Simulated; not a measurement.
# La4Co2O8, a composed functional: a self-consistent calculation at fixed positions

Program: an electronic-structure code (development build), plane waves with its own PAW datasets. The cell matches entry 2002265 of the Crystallography Open Database, at 1.034 times its volume per atom.

## Input

Lengths are in Å, energies in eV and positions fractional. Keys for the starting density, mixing and convergence are left out.

```yaml
crystal:
  lattice:
    - [-5.55166822, 0.0, 0.0]
    - [0.0, -2.77482288, 6.34447475]
    - [0.0, 2.77482288, 6.34447475]
  atoms:
    - { symbol: La, position: [0.9997, 0.3612, 0.3612], spin: 1.4 }
    - { symbol: La, position: [0.5003, 0.8612, 0.8612], spin: 1.4 }
    - { symbol: La, position: [0.4997, 0.1388, 0.1388], spin: 1.4 }
    - { symbol: La, position: [0.0003, 0.6388, 0.6388], spin: 1.4 }
    - { symbol: Co, position: [0.0, 0.0, 0.0], spin: 1.4 }
    - { symbol: Co, position: [0.5, 0.5, 0.5], spin: 1.4 }
    - { symbol: O, position: [0.75, 0.7589, 0.2589], spin: 1.4 }
    - { symbol: O, position: [0.25, 0.7411, 0.2411], spin: 1.4 }
    - { symbol: O, position: [0.25, 0.2411, 0.7411], spin: 1.4 }
    - { symbol: O, position: [0.75, 0.2589, 0.7589], spin: 1.4 }
    - { symbol: O, position: [0.9937, 0.162, 0.162], spin: 1.4 }
    - { symbol: O, position: [0.5063, 0.662, 0.662], spin: 1.4 }
    - { symbol: O, position: [0.4937, 0.338, 0.338], spin: 1.4 }
    - { symbol: O, position: [0.0063, 0.838, 0.838], spin: 1.4 }
kpoints:
  mp_grid: { grid: [3, 4, 4], shift: [0.5, 0.0, 0.0] }
magnetization:
  spin_polarized: true
scf:
  occupations: { method: fermi_dirac, width: 0.1192 }
  lower_state_search: "off"
hamiltonian:
  pseudopotentials: { kind: paw }
  xc:
    exchange: { pbe: { weight: 1.0, kappa: 1.243, mu: 0.1205 } }
    correlation: { pbesol: 1.0 }
basis:
  ecutwfc: 420
```

## Result

- Free energy: -39330.8101 eV per cell, -2809.3436 eV per atom (its zero depends on the PAW datasets)
- Valence electrons: 126
- Spin: collinear
- Total spin moment of the cell: about 2.4 μB

Electrons near each atom are the smooth valence density's integral over a sphere (radii in Å: La 1.40, Co 1.39, O 0.95). The spheres may overlap, only waves up to 11 Å⁻¹ are summed, and the values aren't ionic charges. The spin moments are the program's own, from other spheres that don't overlap.

| Atom | Electrons | Spin moment, μB |
|---|---|---|
| La 1 | 8.15 | -0.01 |
| La 2 | 8.15 | -0.01 |
| La 3 | 8.15 | -0.01 |
| La 4 | 8.15 | -0.01 |
| Co 5 | 17.36 | 1.11 |
| Co 6 | 17.36 | 1.11 |
| O 7 | 5.68 | 0.01 |
| O 8 | 5.68 | 0.01 |
| O 9 | 5.68 | 0.01 |
| O 10 | 5.68 | 0.01 |
| O 11 | 5.57 | 0.02 |
| O 12 | 5.57 | 0.02 |
| O 13 | 5.57 | 0.02 |
| O 14 | 5.57 | 0.02 |

Long-wave Fourier components of the smooth valence density, as its integral over the cell times exp(-iG·r), in electrons:

| h k l | d, Å | Re | Im |
|---|---|---|---|
| 0 1 1 | 6.345 | 38.0 | 0.00 |
| 1 1 1 | 4.178 | 3.08 | 0.00 |
| 1 -1 -1 | 4.178 | -3.08 | 0.00 |
| 1 0 1 | 3.750 | 23.9 | 0.00 |
| 1 0 -1 | 3.750 | 23.9 | 0.00 |
| 1 1 0 | 3.750 | 23.9 | 0.00 |
| 1 -1 0 | 3.750 | 23.9 | 0.00 |
| 0 2 2 | 3.172 | 16.1 | 0.00 |
| 1 1 2 | 2.877 | 20.0 | 0.00 |
| 1 2 1 | 2.877 | 20.0 | 0.00 |
| 1 -2 -1 | 2.877 | 20.0 | 0.00 |
| 1 -1 -2 | 2.877 | 20.0 | 0.00 |
| 2 0 0 | 2.776 | 38.1 | 0.00 |
| 0 1 -1 | 2.775 | 38.1 | 0.00 |

This state isn't known to be the ground state.
